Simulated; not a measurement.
# Y2Ir4, RPBE with spin-orbit coupling: a self-consistent calculation at fixed positions

Program: an electronic-structure code (development build), plane waves with its own PAW datasets. The cell matches entry 1523499 of the Crystallography Open Database, at 1.007 times its volume per atom.

## Input

Lengths are in Å, energies in eV and positions fractional. Keys for the starting density, mixing and convergence are left out.

```yaml
crystal:
  lattice:
    - [0.0, 3.770788, 3.770788]
    - [3.770788, 0.0, 3.770788]
    - [3.770788, 3.770788, 0.0]
  atoms:
    - { symbol: "Y", position: [0.0, 0.0, 0.0] }
    - { symbol: "Y", position: [0.25, 0.25, 0.25] }
    - { symbol: Ir, position: [0.625, 0.625, 0.625] }
    - { symbol: Ir, position: [0.125, 0.625, 0.625] }
    - { symbol: Ir, position: [0.625, 0.625, 0.125] }
    - { symbol: Ir, position: [0.625, 0.125, 0.625] }
kpoints:
  mp_grid: { grid: [4, 4, 4], shift: [0.0, 0.0, 0.0] }
magnetization:
  noncollinear: true
  spin_orbit: true
scf:
  occupations: { method: fermi_dirac, width: 0.0144 }
hamiltonian:
  pseudopotentials: { kind: paw_fr }
  xc: rpbe
basis:
  ecutwfc: 420
```

## Result

- Free energy: -55639.3740 eV per cell, -9273.2290 eV per atom (its zero depends on the PAW datasets)
- Energy extrapolated to zero smearing: -55639.3703 eV per cell
- Valence electrons: 90
- k-points at the start of the run: 8
- Spin: spinor wavefunctions, with every site's spin moment under 0.01 μB

Electrons near each atom are the smooth valence density's integral over a sphere (radii in Å: Y 1.40, Ir 1.40). The spheres may overlap, only waves up to 11 Å⁻¹ are summed, and the values aren't ionic charges.

| Atom | Electrons |
|---|---|
| Y 1 | 8.97 |
| Y 2 | 8.97 |
| Ir 3 | 16.14 |
| Ir 4 | 16.14 |
| Ir 5 | 16.14 |
| Ir 6 | 16.14 |

Long-wave Fourier components of the smooth valence density, as its integral over the cell times exp(-iG·r), in electrons:

| h k l | d, Å | Re | Im |
|---|---|---|---|
| 0 0 1 | 4.354 | -11.0 | 11.0 |
| 0 1 0 | 4.354 | -11.0 | 11.0 |
| 1 0 0 | 4.354 | -11.0 | 11.0 |
| 1 1 1 | 4.354 | -11.0 | -11.0 |
| 0 1 -1 | 2.666 | 8.89 | 0.00 |
| 1 0 -1 | 2.666 | 8.89 | 0.00 |
| 1 1 2 | 2.666 | 8.89 | 0.00 |
| 1 2 1 | 2.666 | 8.89 | 0.00 |
| 1 -1 0 | 2.666 | 8.89 | 0.00 |
| 2 1 1 | 2.666 | 8.89 | 0.00 |
| 0 1 2 | 2.274 | 13.6 | 13.6 |
| 0 2 1 | 2.274 | 13.6 | 13.6 |
| 1 0 2 | 2.274 | 13.6 | 13.6 |
| 1 1 -1 | 2.274 | 13.6 | -13.6 |

This state isn't known to be the ground state.
